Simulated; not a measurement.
# Y2Lu2Cu2Te6, PBE: a self-consistent calculation at fixed positions

Program: an electronic-structure code (development build), plane waves with its own PAW datasets. The cell is a known structure type with other elements put in, then strained and with its atoms displaced. It was generated, and needn't be a real material.

## Input

Lengths are in Å, energies in eV and positions fractional. Keys for the starting density, mixing and convergence are left out.

```yaml
crystal:
  lattice:
    - [4.37069, 0.002338, 0.018464]
    - [2.181455, -7.186479, -0.01132]
    - [-0.047808, -0.031984, -11.178755]
  atoms:
    - { symbol: "Y", position: [0.787399, 0.484838, 0.757598] }
    - { symbol: "Y", position: [0.223847, 0.519882, 0.26321] }
    - { symbol: Lu, position: [0.998903, 0.022195, 0.008468] }
    - { symbol: Lu, position: [0.924779, 0.031009, 0.502739] }
    - { symbol: Cu, position: [0.484807, 0.06231, 0.740122] }
    - { symbol: Cu, position: [0.535128, 0.945969, 0.221522] }
    - { symbol: Te, position: [0.046705, 0.852397, 0.768714] }
    - { symbol: Te, position: [0.895709, 0.134889, 0.249347] }
    - { symbol: Te, position: [0.341289, 0.271381, 0.939237] }
    - { symbol: Te, position: [0.69309, 0.738919, 0.422536] }
    - { symbol: Te, position: [0.645123, 0.697693, 0.049239] }
    - { symbol: Te, position: [0.357975, 0.281633, 0.57029] }
kpoints:
  mp_grid: { grid: [4, 3, 2], shift: [0.0, 0.5, 0.5] }
magnetization:
  spin_polarized: false
scf:
  occupations: { method: fermi_dirac }
  lower_state_search: "off"
hamiltonian:
  pseudopotentials: { kind: paw }
  xc: pbe
basis:
  ecutwfc: 420
```

## Result

- Free energy: -92301.5686 eV per cell, -7691.7974 eV per atom (its zero depends on the PAW datasets)
- Energy extrapolated to zero smearing: -92301.4379 eV per cell
- Valence electrons: 206
- k-points at the start of the run: 12
- Spin: not polarised

Electrons near each atom are the smooth valence density's integral over a sphere (radii in Å: Y 1.40, Lu 1.40, Cu 1.40, Te 1.40). The spheres may overlap, only waves up to 11 Å⁻¹ are summed, and the values aren't ionic charges.

| Atom | Electrons |
|---|---|
| Y 1 | 8.68 |
| Y 2 | 8.68 |
| Lu 3 | 22.89 |
| Lu 4 | 22.90 |
| Cu 5 | 18.57 |
| Cu 6 | 18.58 |
| Te 7 | 14.22 |
| Te 8 | 14.30 |
| Te 9 | 14.23 |
| Te 10 | 14.22 |
| Te 11 | 14.13 |
| Te 12 | 14.28 |

Long-wave Fourier components of the smooth valence density, as its integral over the cell times exp(-iG·r), in electrons:

| h k l | d, Å | Re | Im |
|---|---|---|---|
| 0 0 1 | 11.178 | 5.08 | -0.26 |
| 0 1 0 | 7.188 | 68.3 | -7.84 |
| 0 1 1 | 6.061 | 15.1 | 1.72 |
| 0 1 -1 | 6.030 | -13.6 | 5.49 |
| 0 0 2 | 5.589 | 3.69 | -3.89 |
| 0 1 2 | 4.424 | -3.11 | -14.5 |
| 0 1 -2 | 4.400 | 8.89 | 1.89 |
| 1 0 0 | 4.183 | 3.85 | 16.4 |
| 1 1 0 | 4.180 | -6.91 | 12.6 |
| 1 0 -1 | 3.930 | -18.2 | -9.01 |
| 1 1 -1 | 3.924 | 15.8 | -12.0 |
| 1 1 1 | 3.907 | -12.7 | -17.3 |
| 1 0 1 | 3.905 | 16.6 | -9.70 |
| 0 0 3 | 3.726 | -1.40 | -2.54 |

This state isn't known to be the ground state.
